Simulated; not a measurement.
# Pt3V, HSE06: a self-consistent calculation at fixed positions

Program: an electronic-structure code (development build), plane waves with its own PAW datasets. The cell is a known structure type with other elements put in, at an estimated volume. It was generated, and needn't be a real material.

## Input

Lengths are in Å, energies in eV and positions fractional. Keys for the starting density, mixing and convergence are left out.

```yaml
crystal:
  lattice:
    - [3.873343, 0.0, 0.0]
    - [0.0, 3.873343, 0.0]
    - [0.0, 0.0, 3.873343]
  atoms:
    - { symbol: Pt, position: [0.0, 0.5, 0.5] }
    - { symbol: Pt, position: [0.5, 0.0, 0.5] }
    - { symbol: Pt, position: [0.5, 0.5, 0.0] }
    - { symbol: V, position: [0.0, 0.0, 0.0] }
kpoints:
  mp_grid: { grid: [3, 3, 3], shift: [0, 0, 0] }
magnetization:
  spin_polarized: false
scf:
  occupations: { method: gaussian, width: 0.0926 }
hamiltonian:
  pseudopotentials: { kind: paw }
  xc: hse06
basis:
  ecutwfc: 420
```

## Result

The hybrid ran on the mesh above. Its free energy and density were then corrected to a 5×5×5 mesh, by adding the change that a PBE run showed between the two meshes.

- Free energy: -40488.0437 eV per cell, -10122.0109 eV per atom (its zero depends on the PAW datasets)
- Valence electrons: 67
- k-points at the start of the run: 4
- Spin: not polarised

Electrons near each atom are the smooth valence density's integral over a sphere (radii in Å: Pt 1.40, V 1.40). The spheres may overlap, only waves up to 11 Å⁻¹ are summed, and the values aren't ionic charges.

| Atom | Electrons |
|---|---|
| Pt 1 | 17.24 |
| Pt 2 | 17.24 |
| Pt 3 | 17.24 |
| V 4 | 12.19 |

Long-wave Fourier components of the smooth valence density, as its integral over the cell times exp(-iG·r), in electrons:

| h k l | d, Å | Re | Im |
|---|---|---|---|
| 0 0 1 | 3.873 | -3.50 | 0.00 |
| 0 1 0 | 3.873 | -3.50 | 0.00 |
| 1 0 0 | 3.873 | -3.50 | 0.00 |
| 0 1 1 | 2.739 | -2.24 | 0.00 |
| 0 1 -1 | 2.739 | -2.24 | 0.00 |
| 1 0 1 | 2.739 | -2.24 | 0.00 |
| 1 0 -1 | 2.739 | -2.24 | 0.00 |
| 1 1 0 | 2.739 | -2.24 | 0.00 |
| 1 -1 0 | 2.739 | -2.24 | 0.00 |
| 1 1 1 | 2.236 | 29.2 | 0.00 |
| 1 1 -1 | 2.236 | 29.2 | 0.00 |
| 1 -1 1 | 2.236 | 29.2 | 0.00 |
| 1 -1 -1 | 2.236 | 29.2 | 0.00 |
| 0 0 2 | 1.937 | 23.3 | 0.00 |

This state isn't known to be the ground state.
